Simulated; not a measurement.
# Fe2Na4F8, PBE: a self-consistent calculation at fixed positions

Program: an electronic-structure code (development build), plane waves with its own PAW datasets. The cell is a known structure type with other elements put in, at an estimated volume. It was generated, and needn't be a real material.

## Input

Lengths are in Å, energies in eV and positions fractional. Keys for the starting density, mixing and convergence are left out.

```yaml
crystal:
  lattice:
    - [3.314545, 0.0, 0.0]
    - [0.0, 9.453583, 0.0]
    - [-0.278855, 0.0, 5.601453]
  atoms:
    - { symbol: Fe, position: [0.0, 0.0, 0.0], spin: 4.0 }
    - { symbol: Fe, position: [0.0, 0.5, 0.5], spin: -4.0 }
    - { symbol: Na, position: [0.5128, 0.1826, 0.4272], spin: 0.0 }
    - { symbol: Na, position: [0.4872, 0.6826, 0.0728], spin: 0.0 }
    - { symbol: Na, position: [0.4872, 0.8174, 0.5728], spin: 0.0 }
    - { symbol: Na, position: [0.5128, 0.3174, 0.9272], spin: 0.0 }
    - { symbol: F, position: [0.5627, 0.4507, 0.2619], spin: 0.0 }
    - { symbol: F, position: [0.4373, 0.9507, 0.2381], spin: 0.0 }
    - { symbol: F, position: [0.4373, 0.5493, 0.7381], spin: 0.0 }
    - { symbol: F, position: [0.5627, 0.0493, 0.7619], spin: 0.0 }
    - { symbol: F, position: [0.0061, 0.1922, 0.1367], spin: 0.0 }
    - { symbol: F, position: [0.9939, 0.6922, 0.3633], spin: 0.0 }
    - { symbol: F, position: [0.9939, 0.8078, 0.8633], spin: 0.0 }
    - { symbol: F, position: [0.0061, 0.3078, 0.6367], spin: 0.0 }
kpoints:
  mp_grid: { grid: [5, 2, 3], shift: [0.5, 0.5, 0.0] }
magnetization:
  spin_polarized: true
scf:
  occupations: { method: methfessel_paxton, width: 0.0948 }
hamiltonian:
  pseudopotentials: { kind: paw }
  xc: pbe
basis:
  ecutwfc: 420
```

## Result

- Free energy: -21384.3700 eV per cell, -1527.4550 eV per atom (its zero depends on the PAW datasets)
- Energy extrapolated to zero smearing: -21384.3710 eV per cell
- Valence electrons: 124
- k-points at the start of the run: 15
- Spin: collinear
- Total spin moment of the cell: about 0.0 μB

Electrons near each atom are the smooth valence density's integral over a sphere (radii in Å: Fe 1.40, Na 1.40, F 0.96). The spheres may overlap, only waves up to 11 Å⁻¹ are summed, and the values aren't ionic charges. The spin moments are the program's own, from other spheres that don't overlap.

| Atom | Electrons | Spin moment, μB |
|---|---|---|
| Fe 1 | 15.59 | 3.31 |
| Fe 2 | 15.59 | -3.30 |
| Na 3 | 8.39 | 0.00 |
| Na 4 | 8.39 | 0.00 |
| Na 5 | 8.39 | 0.00 |
| Na 6 | 8.39 | 0.00 |
| F 7 | 6.72 | -0.07 |
| F 8 | 6.72 | 0.07 |
| F 9 | 6.72 | -0.07 |
| F 10 | 6.72 | 0.07 |
| F 11 | 6.74 | 0.06 |
| F 12 | 6.74 | -0.06 |
| F 13 | 6.74 | 0.06 |
| F 14 | 6.74 | -0.06 |

Long-wave Fourier components of the smooth valence density, as its integral over the cell times exp(-iG·r), in electrons:

| h k l | d, Å | Re | Im |
|---|---|---|---|
| 0 1 1 | 4.819 | 23.7 | 0.00 |
| 0 1 -1 | 4.819 | 23.7 | 0.00 |
| 0 2 0 | 4.727 | 8.30 | 0.00 |
| 0 2 1 | 3.612 | -7.52 | 0.00 |
| 0 2 -1 | 3.612 | 7.52 | 0.00 |
| 1 0 0 | 3.310 | -2.08 | 0.00 |
| 1 1 0 | 3.124 | 3.84 | 0.00 |
| 1 -1 0 | 3.124 | -3.84 | 0.00 |
| 0 0 2 | 2.801 | 13.4 | 0.00 |
| 1 1 -1 | 2.785 | 42.3 | 0.00 |
| 1 -1 -1 | 2.785 | 42.3 | 0.00 |
| 0 3 1 | 2.746 | 32.3 | 0.00 |
| 0 3 -1 | 2.746 | 32.3 | 0.00 |
| 1 2 0 | 2.712 | 6.97 | 0.00 |

This state isn't known to be the ground state.
